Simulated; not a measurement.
# Cl6Y2, a composed functional: a self-consistent calculation at fixed positions

Program: an electronic-structure code (development build), plane waves with its own PAW datasets. The cell is disordered. It was generated, and needn't be a real material.

## Input

Lengths are in Å, energies in eV and positions fractional. Keys for the starting density, mixing and convergence are left out.

```yaml
crystal:
  lattice:
    - [5.735713, -0.36364, -1.644937]
    - [0.154321, 6.923471, -0.202454]
    - [4.431878, -1.451437, 5.064229]
  atoms:
    - { symbol: Cl, position: [0.32855, 0.456555, 0.916543] }
    - { symbol: Cl, position: [0.057885, 0.81988, 0.075388] }
    - { symbol: "Y", position: [0.685897, 0.811651, 0.682326] }
    - { symbol: "Y", position: [0.696782, 0.245265, 0.37746] }
    - { symbol: Cl, position: [0.315229, 0.155822, 0.128269] }
    - { symbol: Cl, position: [0.318046, 0.802615, 0.413175] }
    - { symbol: Cl, position: [0.764938, 0.517411, 0.999927] }
    - { symbol: Cl, position: [0.11666, 0.445588, 0.561557] }
kpoints:
  mp_grid: { grid: [4, 3, 3], shift: [0.0, 0.0, 0.0] }
magnetization:
  spin_polarized: false
scf:
  occupations: { method: fermi_dirac }
  lower_state_search: "off"
hamiltonian:
  pseudopotentials: { kind: paw }
  xc: { exchange: r2scan, correlation: pbe }
basis:
  ecutwfc: 500
```

## Result

- Free energy: -14225.3225 eV per cell, -1778.1653 eV per atom (its zero depends on the PAW datasets)
- Energy extrapolated to zero smearing: -14225.2005 eV per cell
- Valence electrons: 64
- k-points at the start of the run: 19
- Spin: not polarised

Electrons near each atom are the smooth valence density's integral over a sphere (radii in Å: Cl 1.28, Y 1.40). The spheres may overlap, only waves up to 11 Å⁻¹ are summed, and the values aren't ionic charges.

| Atom | Electrons |
|---|---|
| Cl 1 | 6.11 |
| Cl 2 | 6.12 |
| Y 3 | 8.37 |
| Y 4 | 8.38 |
| Cl 5 | 6.16 |
| Cl 6 | 6.12 |
| Cl 7 | 6.12 |
| Cl 8 | 6.16 |

Long-wave Fourier components of the smooth valence density, as its integral over the cell times exp(-iG·r), in electrons:

| h k l | d, Å | Re | Im |
|---|---|---|---|
| 0 1 0 | 6.745 | -6.35 | 2.59 |
| 0 0 1 | 6.060 | 0.56 | -3.15 |
| 1 0 0 | 5.389 | -2.97 | -1.23 |
| 1 0 1 | 5.329 | -2.31 | -4.59 |
| 0 1 -1 | 5.121 | 4.37 | 7.00 |
| 1 -1 1 | 4.473 | 0.27 | -4.54 |
| 1 1 0 | 4.362 | -2.66 | 3.30 |
| 1 -1 0 | 4.073 | -2.40 | -2.94 |
| 0 1 1 | 4.073 | -10.9 | -5.49 |
| 1 1 1 | 3.940 | -2.86 | -10.1 |
| 0 2 0 | 3.373 | -6.39 | 9.45 |
| 1 0 -1 | 3.369 | 5.20 | -2.96 |
| 1 0 2 | 3.325 | 2.84 | -12.1 |
| 0 2 -1 | 3.279 | 14.6 | -11.5 |

This state isn't known to be the ground state.
